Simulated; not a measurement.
# AlSe4Cu2Hg, a composed functional +U: a self-consistent calculation at fixed positions

Program: an electronic-structure code (development build), plane waves with its own PAW datasets. The cell is a known structure type with other elements put in, at an estimated volume. It was generated, and needn't be a real material.

## Input

Lengths are in Å, energies in eV and positions fractional. Keys for the starting density, mixing and convergence are left out.

```yaml
crystal:
  lattice:
    - [0.0, 5.674499, 0.0]
    - [5.674499, 0.0, 0.0]
    - [2.83725, 2.83725, -5.557822]
  atoms:
    - { symbol: Al, position: [0.5, 0.5, 0.0] }
    - { symbol: Se, position: [0.3973, 0.3973, 0.7236] }
    - { symbol: Se, position: [0.6027, 0.1209, 0.2764] }
    - { symbol: Se, position: [0.8791, 0.8791, 0.7236] }
    - { symbol: Se, position: [0.1209, 0.6027, 0.2764] }
    - { symbol: Cu, position: [0.75, 0.25, 0.5] }
    - { symbol: Cu, position: [0.25, 0.75, 0.5] }
    - { symbol: Hg, position: [0.0, 0.0, 0.0] }
kpoints:
  mp_grid: { grid: [4, 4, 3], shift: [0.5, 0.5, 0.5] }
magnetization:
  spin_polarized: false
scf:
  occupations: { method: methfessel_paxton, width: 0.0567 }
  lower_state_search: "off"
hamiltonian:
  pseudopotentials: { kind: paw }
  xc: { exchange: pbe, correlation: pbe }
  hubbard:
    projectors: all-electron-ortho-atomic
    sites: [{ species: Cu, l: d, u: 7.04, j: 0.47 }]
basis:
  ecutwfc: 420
```

## Result

- Free energy: -49479.1542 eV per cell, -6184.8943 eV per atom (its zero depends on the PAW datasets)
- Energy extrapolated to zero smearing: -49479.1530 eV per cell
- Valence electrons: 125
- k-points at the start of the run: 16
- Spin: not polarised

Electrons near each atom are the smooth valence density's integral over a sphere (radii in Å: Al 1.40, Se 1.40, Cu 1.40, Hg 1.40). The spheres may overlap, only waves up to 11 Å⁻¹ are summed, and the values aren't ionic charges.

| Atom | Electrons |
|---|---|
| Al 1 | 2.07 |
| Se 2 | 15.14 |
| Se 3 | 15.14 |
| Se 4 | 15.14 |
| Se 5 | 15.14 |
| Cu 6 | 18.76 |
| Cu 7 | 18.76 |
| Hg 8 | 18.65 |

Eigenvalues of the Hubbard occupation matrices (for one spin):

- Cu 6 3d: 0.98 0.98 0.98 0.99 0.99
- Cu 7 3d: 0.98 0.98 0.98 0.99 0.99

Long-wave Fourier components of the smooth valence density, as its integral over the cell times exp(-iG·r), in electrons:

| h k l | d, Å | Re | Im |
|---|---|---|---|
| 0 0 1 | 5.558 | -25.2 | 0.00 |
| 0 1 0 | 5.054 | 13.0 | 0.00 |
| 0 1 1 | 5.054 | 13.0 | 0.00 |
| 1 0 0 | 5.054 | 13.0 | 0.00 |
| 1 0 1 | 5.054 | 13.0 | 0.00 |
| 1 1 1 | 4.013 | -16.2 | 0.00 |
| 1 -1 0 | 4.013 | -16.2 | 0.00 |
| 1 -1 1 | 3.253 | 44.1 | 44.9 |
| 1 -1 -1 | 3.253 | 44.1 | -44.9 |
| 1 1 0 | 3.253 | 44.1 | 44.9 |
| 1 1 2 | 3.253 | 44.1 | -45.0 |
| 0 1 2 | 3.102 | 14.5 | 0.00 |
| 0 1 -1 | 3.102 | 14.5 | 0.00 |
| 1 0 2 | 3.102 | 14.5 | 0.00 |

This state isn't known to be the ground state.
